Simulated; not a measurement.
# P2C3SiOH12, PBE: a self-consistent calculation at fixed positions

Program: an electronic-structure code (development build), plane waves with its own PAW datasets. The system is an isolated atom, molecule or cluster in a periodic box.

## Input

Lengths are in Å, energies in eV and positions fractional. Keys for the starting density, mixing and convergence are left out.

```yaml
crystal:
  lattice:
    - [15.60301, 0.0, 0.0]
    - [0.0, 16.734088, 0.0]
    - [0.0, 0.0, 17.258106]
  atoms:
    - { symbol: P, position: [0.415469671, 0.506735191, 0.53576478] }
    - { symbol: C, position: [0.493427128, 0.53644799, 0.612497025] }
    - { symbol: Si, position: [0.483104769, 0.53576256, 0.425322204] }
    - { symbol: C, position: [0.480735349, 0.456330759, 0.359525387] }
    - { symbol: O, position: [0.476543311, 0.388693782, 0.400681996] }
    - { symbol: P, position: [0.589531593, 0.475208351, 0.604772848] }
    - { symbol: C, position: [0.521930853, 0.624876322, 0.597286639] }
    - { symbol: H, position: [0.36270051, 0.579436945, 0.537923868] }
    - { symbol: H, position: [0.46406358, 0.532787103, 0.671096422] }
    - { symbol: H, position: [0.444898352, 0.604677895, 0.397872461] }
    - { symbol: H, position: [0.574812311, 0.561068208, 0.447801273] }
    - { symbol: H, position: [0.422761266, 0.453759507, 0.327916609] }
    - { symbol: H, position: [0.535028029, 0.456245286, 0.330780898] }
    - { symbol: H, position: [0.455273281, 0.338185122, 0.36448177] }
    - { symbol: H, position: [0.627967588, 0.501606182, 0.672083391] }
    - { symbol: H, position: [0.63729949, 0.521427539, 0.548780978] }
    - { symbol: H, position: [0.572511211, 0.63521724, 0.552531916] }
    - { symbol: H, position: [0.465557509, 0.661814878, 0.596294627] }
    - { symbol: H, position: [0.545433654, 0.648625456, 0.65150297] }
kpoints:
  mp_grid: { grid: [1, 1, 1], shift: [0.0, 0.0, 0.0] }
magnetization:
  spin_polarized: false
scf:
  occupations: { method: fixed }
  lower_state_search: "off"
hamiltonian:
  pseudopotentials: { kind: paw }
  xc: pbe
basis:
  ecutwfc: 420
```

## Result

- Free energy: -3655.7270 eV per cell, -192.4067 eV per atom (its zero depends on the PAW datasets)
- Valence electrons: 44
- k-points at the start of the run: 1
- Spin: not polarised

Electrons near each atom are the smooth valence density's integral over a sphere (radii in Å: P 1.39, C 1.06, Si 1.40, O 0.95, H 0.66). The spheres may overlap, only waves up to 11 Å⁻¹ are summed, and the values aren't ionic charges.

| Atom | Electrons |
|---|---|
| P 1 | 4.99 |
| C 2 | 4.38 |
| Si 3 | 4.41 |
| C 4 | 5.19 |
| O 5 | 5.96 |
| P 6 | 5.20 |
| C 7 | 4.59 |
| H 8 | 0.71 |
| H 9 | 0.84 |
| H 10 | 0.79 |
| H 11 | 0.70 |
| H 12 | 0.93 |
| H 13 | 1.04 |
| H 14 | 0.77 |
| H 15 | 0.78 |
| H 16 | 0.73 |
| H 17 | 0.84 |
| H 18 | 0.90 |
| H 19 | 0.90 |

Long-wave Fourier components of the smooth valence density, as its integral over the cell times exp(-iG·r), in electrons:

| h k l | d, Å | Re | Im |
|---|---|---|---|
| 0 0 1 | 17.258 | -34.1 | 1.29 |
| 0 1 0 | 16.734 | -37.9 | 1.79 |
| 1 0 0 | 15.603 | -39.8 | -0.63 |
| 0 1 1 | 12.014 | 22.8 | -3.13 |
| 0 1 -1 | 12.014 | 35.9 | -0.74 |
| 1 0 1 | 11.574 | 27.3 | 0.59 |
| 1 0 -1 | 11.574 | 34.1 | 1.23 |
| 1 1 0 | 11.412 | 33.4 | -1.01 |
| 1 -1 0 | 11.412 | 34.9 | 2.00 |
| 1 1 1 | 9.519 | -16.6 | 1.59 |
| 1 1 -1 | 9.519 | -35.0 | 0.11 |
| 1 -1 1 | 9.519 | -30.2 | -2.61 |
| 1 -1 -1 | 9.519 | -23.4 | -2.24 |
| 0 0 2 | 8.629 | 11.6 | -2.56 |

This state isn't known to be the ground state.
